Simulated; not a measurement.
# NaSn2As2, r2SCAN: a self-consistent calculation at fixed positions

Program: an electronic-structure code (development build), plane waves with its own PAW datasets. The cell is disordered. It was generated, and needn't be a real material.

## Input

Lengths are in Å, energies in eV and positions fractional. Keys for the starting density, mixing and convergence are left out.

```yaml
crystal:
  lattice:
    - [4.886666, 0.040009, -0.406634]
    - [0.394997, 4.957006, -0.247696]
    - [-0.500081, 0.090761, 5.437087]
  atoms:
    - { symbol: Na, position: [0.264137, 0.420257, 0.641334] }
    - { symbol: Sn, position: [0.879057, 0.737234, 0.992142] }
    - { symbol: Sn, position: [0.595172, 0.874557, 0.481333] }
    - { symbol: As, position: [0.204936, 0.177086, 0.119912] }
    - { symbol: As, position: [0.720017, 0.347788, 0.284433] }
kpoints:
  mp_grid: { grid: [4, 4, 4], shift: [0.0, 0.0, 0.5] }
magnetization:
  spin_polarized: false
scf:
  occupations: { method: fermi_dirac }
  lower_state_search: "off"
hamiltonian:
  pseudopotentials: { kind: paw }
  xc: r2scan
basis:
  ecutwfc: 500
```

## Result

- Free energy: -23294.6375 eV per cell, -4658.9275 eV per atom (its zero depends on the PAW datasets)
- Energy extrapolated to zero smearing: -23294.6111 eV per cell
- Valence electrons: 67
- k-points at the start of the run: 32
- Spin: not polarised

Electrons near each atom are the smooth valence density's integral over a sphere (radii in Å: Na 1.40, Sn 1.40, As 1.40). The spheres may overlap, only waves up to 11 Å⁻¹ are summed, and the values aren't ionic charges.

| Atom | Electrons |
|---|---|
| Na 1 | 8.28 |
| Sn 2 | 12.15 |
| Sn 3 | 12.21 |
| As 4 | 13.94 |
| As 5 | 13.99 |

Long-wave Fourier components of the smooth valence density, as the integral over the cell of the density times exp(-iG·r), in electrons:

| h k l | d, Å | Re | Im |
|---|---|---|---|
| 0 0 1 | 5.376 | 1.76 | -16.3 |
| 0 1 0 | 4.957 | -1.56 | -6.58 |
| 1 0 0 | 4.811 | -0.62 | 6.31 |
| 1 0 -1 | 3.935 | 9.06 | -5.53 |
| 0 1 -1 | 3.690 | 14.6 | 2.21 |
| 1 1 0 | 3.610 | -17.1 | -1.27 |
| 0 1 1 | 3.600 | -11.2 | -3.21 |
| 1 0 1 | 3.315 | 25.4 | -3.66 |
| 1 -1 0 | 3.313 | 10.9 | -1.96 |
| 1 1 -1 | 3.224 | 10.4 | 4.77 |
| 1 -1 -1 | 2.957 | 24.0 | -20.6 |
| 1 1 1 | 2.813 | -16.9 | -6.16 |
| 1 -1 1 | 2.701 | 1.20 | -12.9 |
| 0 0 2 | 2.688 | 5.36 | -9.04 |

This state isn't known to be the ground state.
